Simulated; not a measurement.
# Bi2EuClO4, PBE: a self-consistent calculation at fixed positions

Program: an electronic-structure code (development build), plane waves with its own PAW datasets. The cell is a known structure type with other elements put in, then strained and with its atoms displaced. It was generated, and needn't be a real material.

## Input

Lengths are in Å, energies in eV and positions fractional. Keys for the starting density, mixing and convergence are left out.

```yaml
crystal:
  lattice:
    - [3.877683, 0.011144, -0.015681]
    - [0.011144, 3.826593, -0.057751]
    - [-0.038212, -0.140731, 9.411637]
  atoms:
    - { symbol: Bi, position: [0.495541, 0.49641, 0.744899] }
    - { symbol: Bi, position: [0.505255, 0.511412, 0.257423] }
    - { symbol: Eu, position: [0.003764, 0.968714, 0.001424] }
    - { symbol: Cl, position: [0.016505, 0.984129, 0.4853] }
    - { symbol: O, position: [0.505691, 0.970383, 0.842105] }
    - { symbol: O, position: [0.031599, 0.523628, 0.852875] }
    - { symbol: O, position: [0.517403, 0.009481, 0.149568] }
    - { symbol: O, position: [0.990113, 0.501574, 0.135727] }
kpoints:
  mp_grid: { grid: [5, 5, 2], shift: [0.5, 0.0, 0.5] }
magnetization:
  spin_polarized: false
scf:
  occupations: { method: fermi_dirac }
  lower_state_search: "off"
hamiltonian:
  pseudopotentials: { kind: paw }
  xc: pbe
basis:
  ecutwfc: 420
```

## Result

- Free energy: -36906.5946 eV per cell, -4613.3243 eV per atom (its zero depends on the PAW datasets)
- Energy extrapolated to zero smearing: -36906.2430 eV per cell
- Valence electrons: 78
- k-points at the start of the run: 25
- Spin: not polarised

Electrons near each atom are the smooth valence density's integral over a sphere (radii in Å: Bi 1.40, Eu 1.40, Cl 1.28, O 0.95). The spheres may overlap, only waves up to 11 Å⁻¹ are summed, and the values aren't ionic charges.

| Atom | Electrons |
|---|---|
| Bi 1 | 12.96 |
| Bi 2 | 12.77 |
| Eu 3 | 14.95 |
| Cl 4 | 6.16 |
| O 5 | 5.77 |
| O 6 | 5.76 |
| O 7 | 5.74 |
| O 8 | 5.73 |

Long-wave Fourier components of the smooth valence density, as the integral over the cell of the density times exp(-iG·r), in electrons:

| h k l | d, Å | Re | Im |
|---|---|---|---|
| 0 0 1 | 9.408 | 22.1 | -0.30 |
| 0 0 2 | 4.704 | -9.69 | 0.71 |
| 1 0 0 | 3.877 | -3.15 | -0.66 |
| 0 1 0 | 3.825 | -3.25 | 4.63 |
| 1 0 -1 | 3.595 | 6.39 | 0.74 |
| 0 1 -1 | 3.581 | 7.35 | 3.16 |
| 1 0 1 | 3.575 | 9.95 | -0.34 |
| 0 1 1 | 3.507 | 6.08 | 1.87 |
| 0 0 3 | 3.136 | -8.87 | -2.96 |
| 0 1 -2 | 3.012 | 29.1 | 1.20 |
| 1 0 -2 | 3.004 | 28.6 | -0.87 |
| 1 0 2 | 2.980 | 31.5 | -0.45 |
| 0 1 2 | 2.925 | 24.7 | 1.59 |
| 1 1 0 | 2.731 | 9.14 | 2.45 |

This state isn't known to be the ground state. Spin polarisation was switched off, and a magnetic state may lie much lower.
